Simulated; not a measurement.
# SnSe4Cu2Zn, LDA with spin-orbit coupling: a self-consistent calculation at fixed positions

Program: an electronic-structure code (development build), plane waves with its own PAW datasets. The cell is strained, with displaced atoms. It was generated, and needn't be a real material.

## Input

Lengths are in Å, energies in eV and positions fractional. Keys for the starting density, mixing and convergence are left out.

```yaml
crystal:
  lattice:
    - [-0.021084, 5.590931, -0.002778]
    - [5.549162, -0.021084, -0.001238]
    - [2.765273, 2.787691, -5.475907]
  atoms:
    - { symbol: Sn, position: [0.485394, 0.500558, 0.004661] }
    - { symbol: Se, position: [0.631816, 0.636922, 0.254191] }
    - { symbol: Se, position: [0.366656, 0.892922, 0.749753] }
    - { symbol: Se, position: [0.096588, 0.131446, 0.266356] }
    - { symbol: Se, position: [0.895043, 0.372449, 0.749589] }
    - { symbol: Cu, position: [0.760202, 0.244573, 0.492305], spin: 1, spin_axis: [0.41039, 0.41371, -0.81266] }
    - { symbol: Cu, position: [0.254829, 0.768039, 0.5117], spin: 1, spin_axis: [0.41039, 0.41371, -0.81266] }
    - { symbol: Zn, position: [0.015972, 0.009689, 0.994752] }
kpoints:
  mp_grid: { grid: [4, 4, 4], shift: [0.5, 0.0, 0.0] }
magnetization:
  noncollinear: true
  spin_orbit: true
scf:
  occupations: { method: fermi_dirac }
hamiltonian:
  pseudopotentials: { kind: paw_fr }
  xc: lda
basis:
  ecutwfc: 420
```

## Result

- Free energy: -43775.9538 eV per cell, -5471.9942 eV per atom (its zero depends on the PAW datasets)
- Energy extrapolated to zero smearing: -43775.9504 eV per cell
- Valence electrons: 128
- k-points at the start of the run: 64
- Spin: spinor wavefunctions, with every site's spin moment under 0.01 μB

Electrons near each atom are the smooth valence density's integral over a sphere (radii in Å: Sn 1.40, Se 1.40, Cu 1.40, Zn 1.40). The spheres may overlap, only waves up to 11 Å⁻¹ are summed, and the values aren't ionic charges.

| Atom | Electrons |
|---|---|
| Sn 1 | 12.47 |
| Se 2 | 15.17 |
| Se 3 | 15.31 |
| Se 4 | 15.38 |
| Se 5 | 15.17 |
| Cu 6 | 18.86 |
| Cu 7 | 18.71 |
| Zn 8 | 11.61 |

Long-wave Fourier components of the smooth valence density, as its integral over the cell times exp(-iG·r), in electrons:

| h k l | d, Å | Re | Im |
|---|---|---|---|
| 0 0 1 | 5.474 | -14.6 | 0.52 |
| 1 0 1 | 4.981 | 3.93 | -1.17 |
| 1 0 0 | 4.977 | 3.48 | -1.55 |
| 0 1 1 | 4.950 | -4.34 | 1.96 |
| 0 1 0 | 4.949 | 3.27 | -1.67 |
| 1 -1 0 | 3.953 | -12.9 | 3.66 |
| 1 1 1 | 3.924 | -12.7 | 1.82 |
| 1 -1 1 | 3.205 | 48.9 | -45.1 |
| 1 -1 -1 | 3.204 | 42.4 | 45.1 |
| 1 1 2 | 3.191 | 50.9 | 41.1 |
| 1 1 0 | 3.188 | 45.1 | -48.2 |
| 1 0 2 | 3.057 | -4.65 | 0.57 |
| 1 0 -1 | 3.054 | -6.01 | -1.40 |
| 0 1 2 | 3.050 | 6.14 | 1.98 |

This state isn't known to be the ground state.
